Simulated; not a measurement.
# Rh2Hf2, PBEsol +U: a self-consistent calculation at fixed positions

Program: an electronic-structure code (development build), plane waves with its own PAW datasets. The cell is a known structure type with other elements put in, at an estimated volume. It was generated, and needn't be a real material.

## Input

Lengths are in Å, energies in eV and positions fractional. Keys for the starting density, mixing and convergence are left out.

```yaml
crystal:
  lattice:
    - [3.178135, 3.178135, 0.0]
    - [0.0, 3.178135, 3.178135]
    - [3.178135, 0.0, 3.178135]
  atoms:
    - { symbol: Rh, position: [0.25, 0.25, 0.25] }
    - { symbol: Rh, position: [0.75, 0.75, 0.75] }
    - { symbol: Hf, position: [0.0, 0.0, 0.0] }
    - { symbol: Hf, position: [0.5, 0.5, 0.5] }
kpoints:
  mp_grid: { grid: [5, 5, 5], shift: [0.0, 0.0, 0.0] }
magnetization:
  spin_polarized: true
  magnetic_field: -46.57
scf:
  occupations: { method: gaussian, width: 0.2754 }
hamiltonian:
  pseudopotentials: { kind: paw }
  xc: pbesol
  hubbard:
    projectors: all-electron-ortho-atomic
    sites: [{ species: Rh, l: d, u_eff: 2.83 }]
basis:
  ecutwfc: 420
```

## Result

- Free energy: -43872.9482 eV per cell, -10968.2371 eV per atom (its zero depends on the PAW datasets)
- Energy extrapolated to zero smearing: -43872.8869 eV per cell
- Valence electrons: 86
- k-points at the start of the run: 10
- Spin: collinear, with every site's spin moment under 0.01 μB

Electrons near each atom are the smooth valence density's integral over a sphere (radii in Å: Rh 1.40, Hf 1.40). The spheres may overlap, only waves up to 11 Å⁻¹ are summed, and the values aren't ionic charges.

| Atom | Electrons |
|---|---|
| Rh 1 | 16.63 |
| Rh 2 | 16.63 |
| Hf 3 | 24.20 |
| Hf 4 | 24.20 |

Long-wave Fourier components of the smooth valence density, as its integral over the cell times exp(-iG·r), in electrons:

| h k l | d, Å | Re | Im |
|---|---|---|---|
| 0 1 1 | 3.178 | 13.5 | 0.00 |
| 1 0 1 | 3.178 | 13.5 | 0.00 |
| 1 1 0 | 3.178 | 13.5 | 0.00 |
| 0 1 -1 | 2.247 | 43.2 | 0.00 |
| 1 0 -1 | 2.247 | 43.2 | 0.00 |
| 1 1 2 | 2.247 | 43.2 | 0.00 |
| 1 -1 0 | 2.247 | 43.2 | 0.00 |
| 1 2 1 | 2.247 | 43.2 | 0.00 |
| 2 1 1 | 2.247 | 43.2 | 0.00 |
| 0 0 2 | 1.835 | 10.4 | 0.00 |
| 0 2 0 | 1.835 | 10.4 | 0.00 |
| 2 0 0 | 1.835 | 10.4 | 0.00 |
| 2 2 2 | 1.835 | 10.4 | 0.00 |
| 0 2 2 | 1.589 | 26.0 | 0.00 |

This state isn't known to be the ground state.
